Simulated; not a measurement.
# C2As2, PBE: a self-consistent calculation at fixed positions

Program: an electronic-structure code (development build), plane waves with its own PAW datasets. The cell is a known structure type with other elements put in, at an estimated volume. It was generated, and needn't be a real material.

## Input

Lengths are in Å, energies in eV and positions fractional. Keys for the starting density, mixing and convergence are left out.

```yaml
crystal:
  lattice:
    - [3.107244, 0.0, 0.0]
    - [0.0, 3.107244, 0.0]
    - [0.0, 0.0, 5.885567]
  atoms:
    - { symbol: C, position: [0.0, 0.5, 0.65] }
    - { symbol: C, position: [0.5, 0.0, 0.35] }
    - { symbol: As, position: [0.0, 0.5, 0.1] }
    - { symbol: As, position: [0.5, 0.0, 0.9] }
kpoints:
  mp_grid: { grid: [6, 6, 3], shift: [0.0, 0.0, 0.5] }
magnetization:
  spin_polarized: false
scf:
  occupations: { method: fermi_dirac }
  lower_state_search: "off"
hamiltonian:
  pseudopotentials: { kind: paw }
  xc: pbe
basis:
  ecutwfc: 420
```

## Result

- Free energy: -10202.2150 eV per cell, -2550.5538 eV per atom (its zero depends on the PAW datasets)
- Energy extrapolated to zero smearing: -10202.1742 eV per cell
- Valence electrons: 38
- k-points at the start of the run: 20
- Spin: not polarised

Electrons near each atom are the smooth valence density's integral over a sphere (radii in Å: C 1.06, As 1.40). The spheres may overlap, only waves up to 11 Å⁻¹ are summed, and the values aren't ionic charges.

| Atom | Electrons |
|---|---|
| C 1 | 3.05 |
| C 2 | 3.05 |
| As 3 | 14.19 |
| As 4 | 14.19 |

Long-wave Fourier components of the smooth valence density, as its integral over the cell times exp(-iG·r), in electrons:

| h k l | d, Å | Re | Im |
|---|---|---|---|
| 0 0 1 | 5.886 | 17.3 | 0.00 |
| 0 0 2 | 2.943 | 4.87 | 0.00 |
| 0 1 1 | 2.748 | 0.00 | 7.89 |
| 0 1 -1 | 2.748 | 0.00 | -7.89 |
| 1 0 1 | 2.748 | 0.00 | -7.89 |
| 1 0 -1 | 2.748 | 0.00 | 7.89 |
| 1 1 0 | 2.197 | -18.2 | 0.00 |
| 1 -1 0 | 2.197 | -18.2 | 0.00 |
| 0 1 2 | 2.137 | 0.00 | 16.8 |
| 0 1 -2 | 2.137 | 0.00 | -16.8 |
| 1 0 2 | 2.137 | 0.00 | -16.8 |
| 1 0 -2 | 2.137 | 0.00 | 16.8 |
| 1 1 1 | 2.058 | -10.6 | 0.00 |
| 1 1 -1 | 2.058 | -10.6 | 0.00 |

This state isn't known to be the ground state.
